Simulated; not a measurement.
# Co3Tl3Ce3, a composed functional: a self-consistent calculation at fixed positions

Program: an electronic-structure code (development build), plane waves with its own PAW datasets. The cell is a known structure type with other elements put in, at an estimated volume. It was generated, and needn't be a real material.

## Input

Lengths are in Å, energies in eV and positions fractional. Keys for the starting density, mixing and convergence are left out.

```yaml
crystal:
  lattice:
    - [7.842725, 0.0, 0.0]
    - [-3.921363, 6.792, 0.0]
    - [0.0, 0.0, 3.964377]
  atoms:
    - { symbol: Co, position: [0.0, 0.0, 0.5] }
    - { symbol: Tl, position: [0.245, 0.0, 0.0] }
    - { symbol: Tl, position: [0.755, 0.755, 0.0] }
    - { symbol: Tl, position: [0.0, 0.245, 0.0] }
    - { symbol: Co, position: [0.3333, 0.6667, 0.0] }
    - { symbol: Co, position: [0.6667, 0.3333, 0.0] }
    - { symbol: Ce, position: [0.585, 0.0, 0.5] }
    - { symbol: Ce, position: [0.415, 0.415, 0.5] }
    - { symbol: Ce, position: [0.0, 0.585, 0.5] }
kpoints:
  mp_grid: { grid: [3, 3, 5], shift: [0.0, 0.0, 0.5] }
magnetization:
  spin_polarized: false
scf:
  occupations: { method: fermi_dirac }
  lower_state_search: standard
hamiltonian:
  pseudopotentials: { kind: paw }
  xc: { exchange: r2scan, correlation: pbe }
basis:
  ecutwfc: 500
```

## Result

- Free energy: -69529.1627 eV per cell, -7725.4625 eV per atom (its zero depends on the PAW datasets)
- Energy extrapolated to zero smearing: -69528.9372 eV per cell
- Valence electrons: 126
- k-points at the start of the run: 12
- Spin: not polarised

Electrons near each atom are the smooth valence density's integral over a sphere (radii in Å: Co 1.39, Tl 1.40, Ce 1.40). The spheres may overlap, only waves up to 11 Å⁻¹ are summed, and the values aren't ionic charges.

| Atom | Electrons |
|---|---|
| Co 1 | 16.51 |
| Tl 2 | 11.39 |
| Tl 3 | 11.39 |
| Tl 4 | 11.39 |
| Co 5 | 16.40 |
| Co 6 | 16.40 |
| Ce 7 | 9.27 |
| Ce 8 | 9.27 |
| Ce 9 | 9.27 |

Long-wave Fourier components of the smooth valence density, as its integral over the cell times exp(-iG·r), in electrons:

| h k l | d, Å | Re | Im |
|---|---|---|---|
| 0 1 0 | 6.792 | 5.04 | 0.00 |
| 1 0 0 | 6.792 | 5.04 | 0.00 |
| 1 -1 0 | 6.792 | 5.02 | 0.00 |
| 0 0 1 | 3.964 | 21.1 | 0.00 |
| 1 1 0 | 3.921 | 26.2 | -4.69 |
| 1 -2 0 | 3.921 | 26.2 | -4.69 |
| 2 -1 0 | 3.921 | 26.2 | 4.69 |
| 0 1 1 | 3.424 | -14.6 | 0.00 |
| 0 1 -1 | 3.424 | -14.6 | 0.00 |
| 1 0 1 | 3.424 | -14.6 | 0.00 |
| 1 0 -1 | 3.424 | -14.6 | 0.00 |
| 1 -1 1 | 3.424 | -14.7 | 0.00 |
| 1 -1 -1 | 3.424 | -14.7 | 0.00 |
| 0 2 0 | 3.396 | 2.88 | 0.00 |

This state isn't known to be the ground state.
